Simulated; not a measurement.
# Tl2Ga2Se4, r2SCAN with spin-orbit coupling: a self-consistent calculation at fixed positions

Program: an electronic-structure code (development build), plane waves with its own PAW datasets. The cell is strained, with displaced atoms. It was generated, and needn't be a real material.

## Input

Lengths are in Å, energies in eV and positions fractional. Keys for the starting density, mixing and convergence are left out.

```yaml
crystal:
  lattice:
    - [-0.030057, -0.15272, 6.290998]
    - [3.92089, -3.979344, 3.222467]
    - [3.91583, 3.944227, -3.260187]
  atoms:
    - { symbol: Tl, position: [0.260954, 0.996535, 0.006193] }
    - { symbol: Tl, position: [0.757321, 0.994049, 0.982728] }
    - { symbol: Ga, position: [0.728502, 0.505762, 0.485017] }
    - { symbol: Ga, position: [0.260893, 0.493304, 0.50482] }
    - { symbol: Se, position: [0.650034, 0.471604, 0.802061] }
    - { symbol: Se, position: [0.170047, 0.176069, 0.508425] }
    - { symbol: Se, position: [0.315919, 0.509446, 0.204952] }
    - { symbol: Se, position: [0.837564, 0.805904, 0.495238] }
kpoints:
  mp_grid: { grid: [4, 3, 4], shift: [0.0, 0.5, 0.0] }
magnetization:
  noncollinear: true
  spin_orbit: true
scf:
  occupations: { method: fermi_dirac }
hamiltonian:
  pseudopotentials: { kind: paw_fr }
  xc: r2scan
basis:
  ecutwfc: 500
```

## Result

- Free energy: -52330.0409 eV per cell, -6541.2551 eV per atom (its zero depends on the PAW datasets)
- Energy extrapolated to zero smearing: -52330.0388 eV per cell
- Valence electrons: 116
- k-points at the start of the run: 26
- Spin: spinor wavefunctions, with every site's spin moment under 0.01 μB

Electrons near each atom are the smooth valence density's integral over a sphere (radii in Å: Tl 1.40, Ga 1.40, Se 1.40). The spheres may overlap, only waves up to 11 Å⁻¹ are summed, and the values aren't ionic charges.

| Atom | Electrons |
|---|---|
| Tl 1 | 11.20 |
| Tl 2 | 11.23 |
| Ga 3 | 12.36 |
| Ga 4 | 12.77 |
| Se 5 | 15.33 |
| Se 6 | 15.12 |
| Se 7 | 15.37 |
| Se 8 | 15.17 |

Long-wave Fourier components of the smooth valence density, as its integral over the cell times exp(-iG·r), in electrons:

| h k l | d, Å | Re | Im |
|---|---|---|---|
| 0 1 0 | 5.541 | -18.6 | -0.50 |
| 0 0 1 | 5.490 | -21.5 | 0.15 |
| 1 1 -1 | 5.006 | 0.66 | -2.42 |
| 1 0 -1 | 4.927 | 5.77 | 2.50 |
| 1 1 0 | 4.879 | 0.85 | 2.24 |
| 1 0 0 | 4.772 | -2.24 | -1.84 |
| 0 1 1 | 3.918 | 24.1 | 1.25 |
| 0 1 -1 | 3.882 | 16.3 | -2.20 |
| 2 1 -1 | 3.143 | 11.4 | 8.07 |
| 1 2 -1 | 3.105 | 32.3 | 4.88 |
| 1 1 -2 | 3.099 | -31.8 | -5.21 |
| 1 0 -2 | 3.088 | 34.9 | 2.77 |
| 1 2 0 | 3.083 | -37.3 | -5.42 |
| 1 -1 -1 | 3.048 | -38.9 | 0.21 |

This state isn't known to be the ground state.
